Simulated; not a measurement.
# Co2B4O8F2, PBE: a self-consistent calculation at fixed positions

Program: an electronic-structure code (development build), plane waves with its own PAW datasets. The cell is a known structure type with other elements put in, at an estimated volume. It was generated, and needn't be a real material.

## Input

Lengths are in Å, energies in eV and positions fractional. Keys for the starting density, mixing and convergence are left out.

```yaml
crystal:
  lattice:
    - [3.984238, 0.0, 0.0]
    - [-1.480422, 5.601965, 0.0]
    - [-0.57375, -0.48628, 6.377495]
  atoms:
    - { symbol: Co, position: [0.3818, 0.5996, 0.29303] }
    - { symbol: Co, position: [0.6182, 0.4004, 0.70697] }
    - { symbol: B, position: [0.024, 0.95, 0.288] }
    - { symbol: B, position: [0.976, 0.05, 0.712] }
    - { symbol: O, position: [0.35, 0.967, 0.2961] }
    - { symbol: O, position: [0.65, 0.033, 0.7039] }
    - { symbol: F, position: [0.537, 0.249, 0.0955] }
    - { symbol: F, position: [0.463, 0.751, 0.9045] }
    - { symbol: O, position: [0.826, 0.743, 0.2816] }
    - { symbol: O, position: [0.174, 0.257, 0.7184] }
    - { symbol: B, position: [0.61, 0.172, 0.278] }
    - { symbol: B, position: [0.39, 0.828, 0.722] }
    - { symbol: O, position: [0.581, 0.346, 0.4222] }
    - { symbol: O, position: [0.419, 0.654, 0.5778] }
    - { symbol: O, position: [0.911, 0.13, 0.293] }
    - { symbol: O, position: [0.089, 0.87, 0.707] }
kpoints:
  mp_grid: { grid: [5, 3, 3], shift: [0.5, 0.0, 0.0] }
magnetization:
  spin_polarized: false
scf:
  occupations: { method: methfessel_paxton, width: 0.1107 }
  lower_state_search: "off"
hamiltonian:
  pseudopotentials: { kind: paw }
  xc: pbe
basis:
  ecutwfc: 420
```

## Result

- Free energy: -17028.4233 eV per cell, -1064.2765 eV per atom (its zero depends on the PAW datasets)
- Energy extrapolated to zero smearing: -17028.4255 eV per cell
- Valence electrons: 108
- k-points at the start of the run: 23
- Spin: not polarised

Electrons near each atom are the smooth valence density's integral over a sphere (radii in Å: Co 1.39, B 1.15, O 0.95, F 0.96). The spheres may overlap, only waves up to 11 Å⁻¹ are summed, and the values aren't ionic charges.

| Atom | Electrons |
|---|---|
| Co 1 | 17.06 |
| Co 2 | 17.06 |
| B 3 | 7.16 |
| B 4 | 7.16 |
| O 5 | 6.18 |
| O 6 | 6.18 |
| F 7 | 6.92 |
| F 8 | 6.92 |
| O 9 | 6.01 |
| O 10 | 6.01 |
| B 11 | 7.38 |
| B 12 | 7.38 |
| O 13 | 5.88 |
| O 14 | 5.88 |
| O 15 | 6.32 |
| O 16 | 6.32 |

Long-wave Fourier components of the smooth valence density, as its integral over the cell times exp(-iG·r), in electrons:

| h k l | d, Å | Re | Im |
|---|---|---|---|
| 0 0 1 | 6.378 | -17.8 | 0.00 |
| 0 1 0 | 5.586 | -6.48 | 0.00 |
| 0 1 -1 | 4.370 | -2.24 | 0.00 |
| 0 1 1 | 4.052 | 13.5 | 0.00 |
| 1 0 0 | 3.830 | -32.6 | 0.00 |
| 1 -1 0 | 3.633 | 6.72 | 0.00 |
| 1 0 -1 | 3.449 | 7.58 | 0.00 |
| 1 -1 -1 | 3.228 | -14.4 | 0.00 |
| 0 0 2 | 3.189 | -41.9 | 0.00 |
| 1 0 1 | 3.140 | -4.54 | 0.00 |
| 1 -1 1 | 3.090 | 5.15 | 0.00 |
| 0 1 -2 | 2.865 | 11.3 | 0.00 |
| 1 1 0 | 2.833 | 33.6 | 0.00 |
| 0 2 0 | 2.793 | -6.89 | 0.00 |

This state isn't known to be the ground state.
